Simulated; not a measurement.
# Sr2Ni2O4, a composed functional: a self-consistent calculation at fixed positions

Program: an electronic-structure code (development build), plane waves with its own PAW datasets. The cell is disordered. It was generated, and needn't be a real material.

## Input

Lengths are in Å, energies in eV and positions fractional. Keys for the starting density, mixing and convergence are left out.

```yaml
crystal:
  lattice:
    - [5.269676, -0.461927, -0.328792]
    - [0.389731, 4.729353, 1.17249]
    - [-0.933743, 0.656784, 5.39217]
  atoms:
    - { symbol: Sr, position: [0.15599, 0.725197, 0.43309] }
    - { symbol: Sr, position: [0.843573, 0.37964, 0.031734] }
    - { symbol: Ni, position: [0.886972, 0.999643, 0.720198] }
    - { symbol: Ni, position: [0.422286, 0.269995, 0.314884] }
    - { symbol: O, position: [0.506165, 0.821925, 0.807728] }
    - { symbol: O, position: [0.28275, 0.571184, 0.935299] }
    - { symbol: O, position: [0.508666, 0.200363, 0.720023] }
    - { symbol: O, position: [0.227265, 0.220494, 0.830843] }
kpoints:
  mp_grid: { grid: [4, 4, 4], shift: [0.5, 0.0, 0.0] }
magnetization:
  spin_polarized: false
scf:
  occupations: { method: fermi_dirac }
  lower_state_search: "off"
hamiltonian:
  pseudopotentials: { kind: paw }
  xc: { exchange: r2scan, correlation: pbe }
basis:
  ecutwfc: 500
```

## Result

- Free energy: -21062.5581 eV per cell, -2632.8198 eV per atom (its zero depends on the PAW datasets)
- Energy extrapolated to zero smearing: -21062.5031 eV per cell
- Valence electrons: 80
- k-points at the start of the run: 32
- Spin: not polarised

Electrons near each atom are the smooth valence density's integral over a sphere (radii in Å: Sr 1.40, Ni 1.38, O 0.95). The spheres may overlap, only waves up to 11 Å⁻¹ are summed, and the values aren't ionic charges.

| Atom | Electrons |
|---|---|
| Sr 1 | 8.06 |
| Sr 2 | 8.11 |
| Ni 3 | 17.33 |
| Ni 4 | 17.45 |
| O 5 | 5.46 |
| O 6 | 5.52 |
| O 7 | 5.50 |
| O 8 | 5.46 |

Long-wave Fourier components of the smooth valence density, as its integral over the cell times exp(-iG·r), in electrons:

| h k l | d, Å | Re | Im |
|---|---|---|---|
| 1 0 0 | 5.135 | -5.22 | -7.35 |
| 0 0 1 | 5.029 | -0.37 | 14.0 |
| 0 1 0 | 4.593 | 7.96 | -16.9 |
| 0 1 1 | 4.176 | -17.5 | 19.1 |
| 1 0 -1 | 4.141 | 13.6 | -8.67 |
| 1 1 0 | 3.542 | 5.81 | 24.1 |
| 1 -1 -1 | 3.497 | 17.5 | 3.80 |
| 1 -1 0 | 3.316 | 9.36 | -1.30 |
| 1 0 1 | 3.217 | -8.89 | 14.3 |
| 1 1 1 | 3.031 | 0.13 | -6.31 |
| 0 1 -1 | 2.929 | 0.68 | -17.7 |
| 1 1 -1 | 2.777 | -4.84 | -20.2 |
| 0 1 2 | 2.614 | -15.0 | 6.47 |
| 1 -1 -2 | 2.568 | -24.8 | -1.85 |

This state isn't known to be the ground state.
